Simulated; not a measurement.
# HO2P, r2SCAN: a self-consistent calculation at fixed positions

Program: an electronic-structure code (development build), plane waves with its own PAW datasets. The system is an isolated atom, molecule or cluster in a periodic box.

## Input

Lengths are in Å, energies in eV and positions fractional. Keys for the starting density, mixing and convergence are left out.

```yaml
crystal:
  lattice:
    - [14.8769, 0.0, 0.0]
    - [0.0, 14.8769, 0.0]
    - [0.0, 0.0, 14.8769]
  atoms:
    - { symbol: H, position: [0.5, 0.5, 0.5] }
    - { symbol: O, position: [0.527447096, 0.5, 0.440856734] }
    - { symbol: P, position: [0.621826472, 0.5, 0.399440622] }
    - { symbol: O, position: [0.669521215, 0.416824069, 0.434870334] }
kpoints:
  mp_grid: { grid: [1, 1, 1], shift: [0.0, 0.0, 0.0] }
magnetization:
  spin_polarized: false
scf:
  occupations: { method: cold, width: 0.0764 }
  lower_state_search: "off"
hamiltonian:
  pseudopotentials: { kind: paw }
  xc: r2scan
basis:
  ecutwfc: 500
```

## Result

- Free energy: -1910.9842 eV per cell, -477.7461 eV per atom (its zero depends on the PAW datasets)
- Energy extrapolated to zero smearing: -1910.9842 eV per cell
- Valence electrons: 18
- k-points at the start of the run: 1
- Spin: not polarised

Electrons near each atom are the smooth valence density's integral over a sphere (radii in Å: H 0.66, O 0.95, P 1.39). The spheres may overlap, only waves up to 11 Å⁻¹ are summed, and the values aren't ionic charges.

| Atom | Electrons |
|---|---|
| H 1 | 1.00 |
| O 2 | 6.06 |
| P 3 | 6.85 |
| O 4 | 5.76 |

Long-wave Fourier components of the smooth valence density, as its integral over the cell times exp(-iG·r), in electrons:

| h k l | d, Å | Re | Im |
|---|---|---|---|
| 0 0 1 | 14.877 | -15.8 | -7.42 |
| 0 1 0 | 14.877 | -16.7 | -3.12 |
| 1 0 0 | 14.877 | -13.0 | 9.65 |
| 0 1 1 | 10.520 | 13.5 | 9.73 |
| 0 1 -1 | 10.520 | 15.9 | -4.06 |
| 1 0 1 | 10.520 | 15.8 | -3.11 |
| 1 0 -1 | 10.520 | 7.18 | -13.5 |
| 1 1 0 | 10.520 | 15.0 | -7.21 |
| 1 -1 0 | 10.520 | 9.61 | -10.2 |
| 1 1 1 | 8.589 | -16.7 | 0.16 |
| 1 1 -1 | 8.589 | -9.98 | 12.1 |
| 1 -1 1 | 8.589 | -12.8 | 4.92 |
| 1 -1 -1 | 8.589 | -3.97 | 12.7 |
| 0 0 2 | 7.438 | 10.3 | 12.2 |

This state isn't known to be the ground state.
